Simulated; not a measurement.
# OAu2Si2, PBE: a self-consistent calculation at fixed positions

Program: an electronic-structure code (development build), plane waves with its own PAW datasets. The cell is a known structure type with other elements put in, at an estimated volume. It was generated, and needn't be a real material.

## Input

Lengths are in Å, energies in eV and positions fractional. Keys for the starting density, mixing and convergence are left out.

```yaml
crystal:
  lattice:
    - [0.0, 4.02554, 0.0]
    - [4.02554, 0.0, 0.0]
    - [2.01277, 2.01277, -4.827144]
  atoms:
    - { symbol: O, position: [0.0, 0.0, 0.0] }
    - { symbol: Au, position: [0.75, 0.25, 0.5] }
    - { symbol: Au, position: [0.25, 0.75, 0.5] }
    - { symbol: Si, position: [0.3312, 0.3312, 0.3376] }
    - { symbol: Si, position: [0.6688, 0.6688, 0.6624] }
kpoints:
  mp_grid: { grid: [5, 5, 4], shift: [0.5, 0.5, 0.5] }
magnetization:
  spin_polarized: false
scf:
  occupations: { method: gaussian, width: 0.089 }
  lower_state_search: "off"
hamiltonian:
  pseudopotentials: { kind: paw }
  xc: pbe
basis:
  ecutwfc: 420
```

## Result

- Free energy: -28126.4325 eV per cell, -5625.2865 eV per atom (its zero depends on the PAW datasets)
- Energy extrapolated to zero smearing: -28126.4212 eV per cell
- Valence electrons: 52
- k-points at the start of the run: 30
- Spin: not polarised

Electrons near each atom are the smooth valence density's integral over a sphere (radii in Å: O 0.95, Au 1.40, Si 1.40). The spheres may overlap, only waves up to 11 Å⁻¹ are summed, and the values aren't ionic charges.

| Atom | Electrons |
|---|---|
| O 1 | 5.30 |
| Au 2 | 18.77 |
| Au 3 | 18.77 |
| Si 4 | 4.88 |
| Si 5 | 4.88 |

Long-wave Fourier components of the smooth valence density, as its integral over the cell times exp(-iG·r), in electrons:

| h k l | d, Å | Re | Im |
|---|---|---|---|
| 0 0 1 | 4.827 | -27.9 | 0.00 |
| 0 1 0 | 3.716 | 3.40 | 0.00 |
| 0 1 1 | 3.716 | 3.41 | 0.00 |
| 1 0 0 | 3.716 | 3.40 | 0.00 |
| 1 0 1 | 3.716 | 3.41 | 0.00 |
| 1 1 1 | 2.846 | -16.2 | 0.00 |
| 1 -1 0 | 2.846 | -16.2 | 0.00 |
| 0 1 2 | 2.514 | 5.03 | 0.00 |
| 0 1 -1 | 2.514 | 5.03 | 0.00 |
| 1 0 2 | 2.514 | 5.03 | 0.00 |
| 1 0 -1 | 2.514 | 5.03 | 0.00 |
| 1 1 0 | 2.452 | 22.0 | 0.00 |
| 1 1 2 | 2.452 | 22.0 | 0.00 |
| 1 -1 1 | 2.452 | 22.0 | 0.00 |

This state isn't known to be the ground state.
